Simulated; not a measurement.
# CuSi2Au2, HSE06: a self-consistent calculation at fixed positions

Program: an electronic-structure code (development build), plane waves with its own PAW datasets. The cell is a known structure type with other elements put in, then strained and with its atoms displaced. It was generated, and needn't be a real material.

## Input

Lengths are in Å, energies in eV and positions fractional. Keys for the starting density, mixing and convergence are left out.

```yaml
crystal:
  lattice:
    - [0.000502, 4.013825, -0.005517]
    - [4.012141, 0.000502, -0.002521]
    - [2.009306, 2.013696, -4.76086]
  atoms:
    - { symbol: Cu, position: [0.015341, 0.017659, 0.016105], spin: 1.0 }
    - { symbol: Si, position: [0.3826, 0.35981, 0.242844] }
    - { symbol: Si, position: [0.586259, 0.625519, 0.767958] }
    - { symbol: Au, position: [0.755361, 0.204546, 0.508484] }
    - { symbol: Au, position: [0.277784, 0.753531, 0.494709] }
kpoints:
  mp_grid: { grid: [3, 3, 2], shift: [0, 0, 0] }
magnetization:
  spin_polarized: true
scf:
  occupations: { method: fermi_dirac, width: 0.0155 }
hamiltonian:
  pseudopotentials: { kind: paw }
  xc: hse06
basis:
  ecutwfc: 420
```

## Result

The hybrid ran on the mesh above. Its free energy and density were then corrected to a 5×5×4 mesh, by adding the change that a PBE run showed between the two meshes.

- Free energy: -34198.3388 eV per cell, -6839.6678 eV per atom (its zero depends on the PAW datasets)
- Valence electrons: 65
- k-points at the start of the run: 10
- Spin: collinear
- Total spin moment of the cell: about -0.1 μB

Electrons near each atom are the smooth valence density's integral over a sphere (radii in Å: Cu 1.40, Si 1.40, Au 1.40). The spheres may overlap, only waves up to 11 Å⁻¹ are summed, and the values aren't ionic charges. The spin moments are the program's own, from other spheres that don't overlap.

| Atom | Electrons | Spin moment, μB |
|---|---|---|
| Cu 1 | 18.14 | 0.00 |
| Si 2 | 4.14 | 0.01 |
| Si 3 | 4.24 | 0.01 |
| Au 4 | 18.44 | 0.02 |
| Au 5 | 18.45 | 0.02 |

Long-wave Fourier components of the smooth valence density, as its integral over the cell times exp(-iG·r), in electrons:

| h k l | d, Å | Re | Im |
|---|---|---|---|
| 0 0 1 | 4.757 | -13.6 | -1.41 |
| 1 0 1 | 3.702 | 14.0 | -3.34 |
| 0 1 1 | 3.699 | 9.73 | -3.74 |
| 0 1 0 | 3.695 | 17.6 | -1.32 |
| 1 0 0 | 3.695 | 11.1 | -1.60 |
| 1 1 1 | 2.838 | -6.48 | -4.52 |
| 1 -1 0 | 2.837 | -5.52 | 5.54 |
| 1 0 2 | 2.492 | 13.7 | -3.93 |
| 0 1 2 | 2.489 | 14.4 | -4.00 |
| 0 1 -1 | 2.486 | 10.2 | -0.64 |
| 1 0 -1 | 2.485 | 16.0 | -0.06 |
| 1 1 2 | 2.440 | 30.8 | -5.14 |
| 1 -1 1 | 2.438 | 31.1 | -5.73 |
| 1 -1 -1 | 2.436 | 31.6 | -2.68 |

This state isn't known to be the ground state.
